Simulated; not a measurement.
# N2SbTh2, a composed functional: a self-consistent calculation at fixed positions

Program: an electronic-structure code (development build), plane waves with its own PAW datasets. The cell is strained, with displaced atoms. It was generated, and needn't be a real material.

## Input

Lengths are in Å, energies in eV and positions fractional. Keys for the starting density, mixing and convergence are left out.

```yaml
crystal:
  lattice:
    - [0.032555, 4.04657, 0.07997]
    - [4.050088, 0.032555, 0.001378]
    - [2.039012, 1.905555, -6.772244]
  atoms:
    - { symbol: "N", position: [0.237725, 0.725196, 0.503693] }
    - { symbol: "N", position: [0.775134, 0.255885, 0.506708] }
    - { symbol: Sb, position: [0.003126, 0.019163, 0.9988] }
    - { symbol: Th, position: [0.338974, 0.328247, 0.324549] }
    - { symbol: Th, position: [0.647298, 0.671986, 0.689096] }
kpoints:
  mp_grid: { grid: [5, 5, 3], shift: [0.0, 0.5, 0.0] }
magnetization:
  spin_polarized: false
scf:
  occupations: { method: fermi_dirac, width: 0.0108 }
  lower_state_search: "off"
hamiltonian:
  pseudopotentials: { kind: paw }
  xc: { exchange: r2scan, correlation: pbe }
basis:
  ecutwfc: 500
```

## Result

- Free energy: -33761.7346 eV per cell, -6752.3469 eV per atom (its zero depends on the PAW datasets)
- Energy extrapolated to zero smearing: -33761.7343 eV per cell
- Valence electrons: 49
- k-points at the start of the run: 38
- Spin: not polarised

Electrons near each atom are the smooth valence density's integral over a sphere (radii in Å: N 1.02, Sb 1.40, Th 1.40). The spheres may overlap, only waves up to 11 Å⁻¹ are summed, and the values aren't ionic charges.

| Atom | Electrons |
|---|---|
| N 1 | 5.00 |
| N 2 | 5.00 |
| Sb 3 | 13.11 |
| Th 4 | 8.62 |
| Th 5 | 8.60 |

Long-wave Fourier components of the smooth valence density, as its integral over the cell times exp(-iG·r), in electrons:

| h k l | d, Å | Re | Im |
|---|---|---|---|
| 0 0 1 | 6.809 | -4.00 | 0.74 |
| 1 0 0 | 3.919 | 5.16 | -0.54 |
| 0 1 0 | 3.882 | 4.48 | -1.35 |
| 0 1 1 | 3.881 | 4.57 | -0.89 |
| 1 0 1 | 3.836 | 3.73 | -0.06 |
| 0 0 2 | 3.405 | 11.3 | 0.19 |
| 1 0 -1 | 3.080 | 16.3 | 0.45 |
| 0 1 -1 | 3.022 | 17.3 | -0.76 |
| 0 1 2 | 3.022 | 15.7 | -1.59 |
| 1 0 2 | 2.962 | 17.1 | -0.46 |
| 1 1 1 | 2.885 | 8.84 | -1.05 |
| 1 -1 0 | 2.839 | 8.43 | 1.84 |
| 1 1 0 | 2.684 | 11.5 | -1.11 |
| 1 -1 -1 | 2.646 | 12.4 | 0.14 |

This state isn't known to be the ground state.
